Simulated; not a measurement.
# NiGa7N8, PBE: a self-consistent calculation at fixed positions

Program: an electronic-structure code (development build), plane waves with its own PAW datasets. The cell is a crystal's, with a point defect. It was generated, and needn't be a real material.

## Input

Lengths are in Å, energies in eV and positions fractional. Keys for the starting density, mixing and convergence are left out.

```yaml
crystal:
  lattice:
    - [0.0, 4.46939323, 4.46939323]
    - [4.46939323, 0.0, 4.46939323]
    - [4.46939323, 4.46939323, 0.0]
  atoms:
    - { symbol: Ni, position: [0.0, 0.0, 0.0], spin: 3.0 }
    - { symbol: Ga, position: [0.0, 0.0, 0.5] }
    - { symbol: Ga, position: [0.0, 0.5, 0.0] }
    - { symbol: Ga, position: [0.0, 0.5, 0.5] }
    - { symbol: Ga, position: [0.5, 0.0, 0.0] }
    - { symbol: Ga, position: [0.5, 0.0, 0.5] }
    - { symbol: Ga, position: [0.5, 0.5, 0.0] }
    - { symbol: Ga, position: [0.5, 0.5, 0.5] }
    - { symbol: "N", position: [0.125, 0.125, 0.125] }
    - { symbol: "N", position: [0.125, 0.125, 0.625] }
    - { symbol: "N", position: [0.125, 0.625, 0.125] }
    - { symbol: "N", position: [0.125, 0.625, 0.625] }
    - { symbol: "N", position: [0.625, 0.125, 0.125] }
    - { symbol: "N", position: [0.625, 0.125, 0.625] }
    - { symbol: "N", position: [0.625, 0.625, 0.125] }
    - { symbol: "N", position: [0.625, 0.625, 0.625] }
kpoints:
  mp_grid: { grid: [4, 4, 4], shift: [0.0, 0.0, 0.0] }
magnetization:
  spin_polarized: true
scf:
  occupations: { method: fermi_dirac, width: 0.0125 }
hamiltonian:
  pseudopotentials: { kind: paw }
  xc: pbe
basis:
  ecutwfc: 420
```

## Result

- Free energy: -35396.5866 eV per cell, -2212.2867 eV per atom (its zero depends on the PAW datasets)
- Energy extrapolated to zero smearing: -35396.5857 eV per cell
- Valence electrons: 149
- k-points at the start of the run: 8
- Spin: collinear
- Total spin moment of the cell: about 2.8 μB

Electrons near each atom are the smooth valence density's integral over a sphere (radii in Å: Ni 1.38, Ga 1.40, N 1.02). The spheres may overlap, only waves up to 11 Å⁻¹ are summed, and the values aren't ionic charges. The spin moments are the program's own, from other spheres that don't overlap.

| Atom | Electrons | Spin moment, μB |
|---|---|---|
| Ni 1 | 18.26 | 1.52 |
| Ga 2 | 13.12 | 0.01 |
| Ga 3 | 13.12 | 0.01 |
| Ga 4 | 13.12 | 0.01 |
| Ga 5 | 13.12 | 0.01 |
| Ga 6 | 13.12 | 0.01 |
| Ga 7 | 13.12 | 0.01 |
| Ga 8 | 13.12 | 0.00 |
| N 9 | 4.98 | 0.20 |
| N 10 | 4.98 | 0.20 |
| N 11 | 4.98 | 0.20 |
| N 12 | 5.03 | 0.00 |
| N 13 | 4.98 | 0.20 |
| N 14 | 5.03 | 0.00 |
| N 15 | 5.03 | 0.00 |
| N 16 | 5.03 | 0.00 |

Long-wave Fourier components of the smooth valence density, as its integral over the cell times exp(-iG·r), in electrons:

| h k l | d, Å | Re | Im |
|---|---|---|---|
| 0 0 1 | 5.161 | 4.87 | 0.02 |
| 0 1 0 | 5.161 | 4.87 | 0.02 |
| 1 0 0 | 5.161 | 4.87 | 0.02 |
| 1 1 1 | 5.161 | 4.87 | -0.02 |
| 0 1 1 | 4.469 | 4.83 | 0.00 |
| 1 0 1 | 4.469 | 4.83 | 0.00 |
| 1 1 0 | 4.469 | 4.83 | 0.00 |
| 0 1 -1 | 3.160 | 4.49 | 0.00 |
| 1 0 -1 | 3.160 | 4.49 | 0.00 |
| 1 1 2 | 3.160 | 4.49 | 0.00 |
| 1 -1 0 | 3.160 | 4.49 | 0.00 |
| 1 2 1 | 3.160 | 4.49 | 0.00 |
| 2 1 1 | 3.160 | 4.49 | 0.00 |
| 0 1 2 | 2.695 | 4.25 | 0.04 |

This state isn't known to be the ground state.
